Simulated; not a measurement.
# S8Hg2Sn2Ag4, r2SCAN: a self-consistent calculation at fixed positions

Program: an electronic-structure code (development build), plane waves with its own PAW datasets. The cell is a known structure type with other elements put in, at an estimated volume. It was generated, and needn't be a real material.

## Input

Lengths are in Å, energies in eV and positions fractional. Keys for the starting density, mixing and convergence are left out.

```yaml
crystal:
  lattice:
    - [8.278572, 0.0, 0.0]
    - [0.0, 7.181742, 0.0]
    - [0.0, 0.0, 6.839386]
  atoms:
    - { symbol: S, position: [0.0, 0.637, 0.148] }
    - { symbol: S, position: [0.5, 0.363, 0.648] }
    - { symbol: Hg, position: [0.0, 0.6398, 0.53] }
    - { symbol: Hg, position: [0.5, 0.3602, 0.03] }
    - { symbol: S, position: [0.256, 0.178, 0.13] }
    - { symbol: S, position: [0.244, 0.822, 0.63] }
    - { symbol: S, position: [0.744, 0.178, 0.13] }
    - { symbol: S, position: [0.756, 0.822, 0.63] }
    - { symbol: Sn, position: [0.0, 0.339, 0.03] }
    - { symbol: Sn, position: [0.5, 0.661, 0.53] }
    - { symbol: Ag, position: [0.2505, 0.1579, 0.502] }
    - { symbol: Ag, position: [0.2495, 0.8421, 0.002] }
    - { symbol: Ag, position: [0.7495, 0.1579, 0.502] }
    - { symbol: Ag, position: [0.7505, 0.8421, 0.002] }
    - { symbol: S, position: [0.0, 0.32, 0.663] }
    - { symbol: S, position: [0.5, 0.68, 0.163] }
kpoints:
  mp_grid: { grid: [2, 3, 3], shift: [0.0, 0.5, 0.5] }
magnetization:
  spin_polarized: false
scf:
  occupations: { method: fermi_dirac }
  lower_state_search: "off"
hamiltonian:
  pseudopotentials: { kind: paw }
  xc: r2scan
basis:
  ecutwfc: 500
```

## Result

- Free energy: -77399.4230 eV per cell, -4837.4639 eV per atom (its zero depends on the PAW datasets)
- Energy extrapolated to zero smearing: -77399.4216 eV per cell
- Valence electrons: 192
- k-points at the start of the run: 8
- Spin: not polarised

Electrons near each atom are the smooth valence density's integral over a sphere (radii in Å: S 1.32, Hg 1.40, Sn 1.40, Ag 1.40). The spheres may overlap, only waves up to 11 Å⁻¹ are summed, and the values aren't ionic charges.

| Atom | Electrons |
|---|---|
| S 1 | 5.39 |
| S 2 | 5.39 |
| Hg 3 | 18.63 |
| Hg 4 | 18.63 |
| S 5 | 5.35 |
| S 6 | 5.35 |
| S 7 | 5.35 |
| S 8 | 5.35 |
| Sn 9 | 12.28 |
| Sn 10 | 12.28 |
| Ag 11 | 17.98 |
| Ag 12 | 17.98 |
| Ag 13 | 17.98 |
| Ag 14 | 17.98 |
| S 15 | 5.34 |
| S 16 | 5.34 |

Long-wave Fourier components of the smooth valence density, as its integral over the cell times exp(-iG·r), in electrons:

| h k l | d, Å | Re | Im |
|---|---|---|---|
| 0 1 0 | 7.182 | -0.12 | 0.00 |
| 1 1 0 | 5.425 | 0.00 | 6.38 |
| 1 -1 0 | 5.425 | 0.00 | -6.38 |
| 1 0 1 | 5.273 | -10.6 | 3.13 |
| 1 0 -1 | 5.273 | -10.6 | -3.13 |
| 0 1 1 | 4.953 | -6.81 | 8.18 |
| 0 1 -1 | 4.953 | 6.81 | 8.18 |
| 1 1 1 | 4.250 | 7.38 | -0.23 |
| 1 1 -1 | 4.250 | 7.38 | 0.23 |
| 1 -1 1 | 4.250 | 7.38 | -0.23 |
| 1 -1 -1 | 4.250 | 7.38 | 0.23 |
| 2 0 0 | 4.139 | -10.1 | 0.00 |
| 0 2 0 | 3.591 | -49.7 | 0.00 |
| 2 1 0 | 3.586 | -72.1 | 0.00 |

This state isn't known to be the ground state.
